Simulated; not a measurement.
# F3RbCa, a composed functional: a self-consistent calculation at fixed positions

Program: an electronic-structure code (development build), plane waves with its own PAW datasets. The cell is a slab in vacuum. It was generated, and needn't be a real material.

## Input

Lengths are in Å, energies in eV and positions fractional. Keys for the starting density, mixing and convergence are left out.

```yaml
crystal:
  lattice:
    - [4.424308, 0.0, 0.0]
    - [0.125733, -4.486814, 0.0]
    - [0.0, 0.0, 16.915506]
  atoms:
    - { symbol: F, position: [0.493732, 0.989891, 0.191497] }
    - { symbol: F, position: [0.065931, 0.48476, 0.192446] }
    - { symbol: F, position: [0.526823, 0.509173, 0.064385] }
    - { symbol: Rb, position: [0.021473, 0.032956, 0.058124] }
    - { symbol: Ca, position: [0.571644, 0.469809, 0.187659] }
kpoints:
  mp_grid: { grid: [4, 4, 1], shift: [0.5, 0.5, 0.0] }
magnetization:
  spin_polarized: false
scf:
  occupations: { method: gaussian, width: 0.1073 }
  lower_state_search: "off"
hamiltonian:
  pseudopotentials: { kind: paw }
  xc: { exchange: r2scan, correlation: pbe }
basis:
  ecutwfc: 500
```

## Result

- Free energy: -7537.1351 eV per cell, -1507.4270 eV per atom (its zero depends on the PAW datasets)
- Energy extrapolated to zero smearing: -7537.1351 eV per cell
- Valence electrons: 40
- k-points at the start of the run: 8
- Spin: not polarised

Electrons near each atom are the smooth valence density's integral over a sphere (radii in Å: F 0.96, Rb 1.40, Ca 1.40). The spheres may overlap, only waves up to 11 Å⁻¹ are summed, and the values aren't ionic charges.

| Atom | Electrons |
|---|---|
| F 1 | 6.75 |
| F 2 | 6.77 |
| F 3 | 6.75 |
| Rb 4 | 7.45 |
| Ca 5 | 8.65 |

Long-wave Fourier components of the smooth valence density, as the integral over the cell of the density times exp(-iG·r), in electrons:

| h k l | d, Å | Re | Im |
|---|---|---|---|
| 0 0 1 | 16.916 | 23.2 | -28.0 |
| 0 0 2 | 8.458 | -6.06 | -26.0 |
| 0 0 3 | 5.638 | -13.9 | -3.23 |
| 0 1 0 | 4.487 | -7.66 | -2.43 |
| 1 0 0 | 4.423 | -7.48 | 0.50 |
| 0 1 1 | 4.337 | -4.94 | 5.48 |
| 0 1 -1 | 4.337 | -1.51 | -8.23 |
| 1 0 1 | 4.279 | -2.86 | 7.18 |
| 1 0 -1 | 4.279 | -3.42 | -6.30 |
| 0 0 4 | 4.229 | 1.86 | 7.59 |
| 0 1 2 | 3.964 | 2.82 | 6.07 |
| 0 1 -2 | 3.964 | 5.89 | -5.15 |
| 1 0 2 | 3.919 | 4.85 | 5.80 |
| 1 0 -2 | 3.919 | 3.82 | -5.35 |

This state isn't known to be the ground state.
